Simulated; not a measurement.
# BH3, r2SCAN: a self-consistent calculation at fixed positions

Program: an electronic-structure code (development build), plane waves with its own PAW datasets. The system is an isolated atom, molecule or cluster in a periodic box.

## Input

Lengths are in Å, energies in eV and positions fractional. Keys for the starting density, mixing and convergence are left out.

```yaml
crystal:
  lattice:
    - [10.83158, 0.0, 0.0]
    - [0.0, 10.519518, 0.0]
    - [0.0, 0.0, 9.679213]
  atoms:
    - { symbol: B, position: [0.481862297, 0.486355846, 0.491327804] }
    - { symbol: H, position: [0.47164127, 0.578401524, 0.458199759] }
    - { symbol: H, position: [0.40945208, 0.421598476, 0.507025021] }
    - { symbol: H, position: [0.59054792, 0.464995408, 0.541800241] }
kpoints:
  mp_grid: { grid: [1, 1, 1], shift: [0.0, 0.0, 0.0] }
magnetization:
  spin_polarized: false
scf:
  occupations: { method: fixed }
  lower_state_search: "off"
hamiltonian:
  pseudopotentials: { kind: paw }
  xc: r2scan
basis:
  ecutwfc: 500
```

## Result

- Free energy: -202.5521 eV per cell, -50.6380 eV per atom (its zero depends on the PAW datasets)
- Valence electrons: 6
- k-points at the start of the run: 1
- Spin: not polarised

Electrons near each atom are the smooth valence density's integral over a sphere (radii in Å: B 1.15, H 0.66). The spheres may overlap, only waves up to 11 Å⁻¹ are summed, and the values aren't ionic charges.

| Atom | Electrons |
|---|---|
| B 1 | 3.39 |
| H 2 | 0.95 |
| H 3 | 0.93 |
| H 4 | 0.73 |

Long-wave Fourier components of the smooth valence density, as its integral over the cell times exp(-iG·r), in electrons:

| h k l | d, Å | Re | Im |
|---|---|---|---|
| 1 0 0 | 10.832 | -5.36 | -0.46 |
| 0 1 0 | 10.520 | -5.43 | -0.45 |
| 0 0 1 | 9.679 | -5.63 | -0.08 |
| 1 1 0 | 7.546 | 4.78 | 0.70 |
| 1 -1 0 | 7.546 | 4.93 | 0.04 |
| 1 0 1 | 7.217 | 4.83 | 0.56 |
| 1 0 -1 | 7.217 | 5.23 | 0.35 |
| 0 1 1 | 7.123 | 5.32 | 0.49 |
| 0 1 -1 | 7.123 | 4.87 | 0.38 |
| 1 1 1 | 5.951 | -4.50 | -0.78 |
| 1 1 -1 | 5.951 | -4.46 | -0.60 |
| 1 -1 1 | 5.951 | -4.25 | -0.13 |
| 1 -1 -1 | 5.951 | -5.03 | 0.03 |
| 2 0 0 | 5.416 | 3.78 | 0.80 |

This state isn't known to be the ground state.
